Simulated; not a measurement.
# Tm4Pd4Pb4, PBE: a self-consistent calculation at fixed positions

Program: an electronic-structure code (development build), plane waves with its own PAW datasets. The cell is a slab in vacuum. It was generated, and needn't be a real material.

## Input

Lengths are in Å, energies in eV and positions fractional. Keys for the starting density, mixing and convergence are left out.

```yaml
crystal:
  lattice:
    - [4.710949, 0.0, 0.0]
    - [-0.000516, 8.085186, 0.0]
    - [0.0, 0.0, 17.909025]
  atoms:
    - { symbol: Tm, position: [0.251039, 0.695322, 0.169366] }
    - { symbol: Tm, position: [0.742176, 0.198531, 0.375869] }
    - { symbol: Tm, position: [0.245172, 0.797313, 0.376168] }
    - { symbol: Tm, position: [0.740868, 0.300034, 0.17046] }
    - { symbol: Pd, position: [0.243142, 0.085777, 0.252571] }
    - { symbol: Pd, position: [0.739231, 0.586243, 0.294266] }
    - { symbol: Pd, position: [0.250854, 0.414036, 0.041998] }
    - { symbol: Pd, position: [0.744643, 0.909245, 0.082292] }
    - { symbol: Pb, position: [0.244265, 0.401879, 0.294853] }
    - { symbol: Pb, position: [0.738814, 0.908494, 0.252855] }
    - { symbol: Pb, position: [0.253021, 0.0907, 0.082385] }
    - { symbol: Pb, position: [0.741599, 0.588878, 0.041221] }
kpoints:
  mp_grid: { grid: [4, 3, 1], shift: [0.5, 0.5, 0.0] }
magnetization:
  spin_polarized: false
scf:
  occupations: { method: fermi_dirac }
  lower_state_search: "off"
hamiltonian:
  pseudopotentials: { kind: paw }
  xc: pbe
basis:
  ecutwfc: 420
```

## Result

- Free energy: -127165.7473 eV per cell, -10597.1456 eV per atom (its zero depends on the PAW datasets)
- Energy extrapolated to zero smearing: -127164.9184 eV per cell
- Valence electrons: 220
- k-points at the start of the run: 6
- Spin: not polarised

Electrons near each atom are the smooth valence density's integral over a sphere (radii in Å: Tm 1.40, Pd 1.40, Pb 1.40). The spheres may overlap, only waves up to 11 Å⁻¹ are summed, and the values aren't ionic charges.

| Atom | Electrons |
|---|---|
| Tm 1 | 20.81 |
| Tm 2 | 20.81 |
| Tm 3 | 20.79 |
| Tm 4 | 20.82 |
| Pd 5 | 17.33 |
| Pd 6 | 17.27 |
| Pd 7 | 17.22 |
| Pd 8 | 17.22 |
| Pb 9 | 12.23 |
| Pb 10 | 12.20 |
| Pb 11 | 12.07 |
| Pb 12 | 12.08 |

Long-wave Fourier components of the smooth valence density, as its integral over the cell times exp(-iG·r), in electrons:

| h k l | d, Å | Re | Im |
|---|---|---|---|
| 0 0 1 | 17.909 | 38.3 | -157 |
| 0 0 2 | 8.954 | -37.0 | -17.0 |
| 0 1 0 | 8.085 | -0.80 | -0.12 |
| 0 1 1 | 7.369 | -12.1 | -4.37 |
| 0 1 -1 | 7.369 | -12.1 | 3.62 |
| 0 1 2 | 6.001 | -5.14 | 4.20 |
| 0 1 -2 | 6.001 | -5.25 | -3.30 |
| 0 0 3 | 5.970 | 30.0 | -27.7 |
| 0 1 3 | 4.803 | -7.30 | -7.94 |
| 0 1 -3 | 4.803 | -11.7 | 7.73 |
| 1 0 0 | 4.711 | -3.67 | -0.10 |
| 1 0 1 | 4.556 | -0.55 | 0.91 |
| 1 0 -1 | 4.556 | -2.19 | -4.13 |
| 0 0 4 | 4.477 | -17.6 | -33.0 |

This state isn't known to be the ground state.
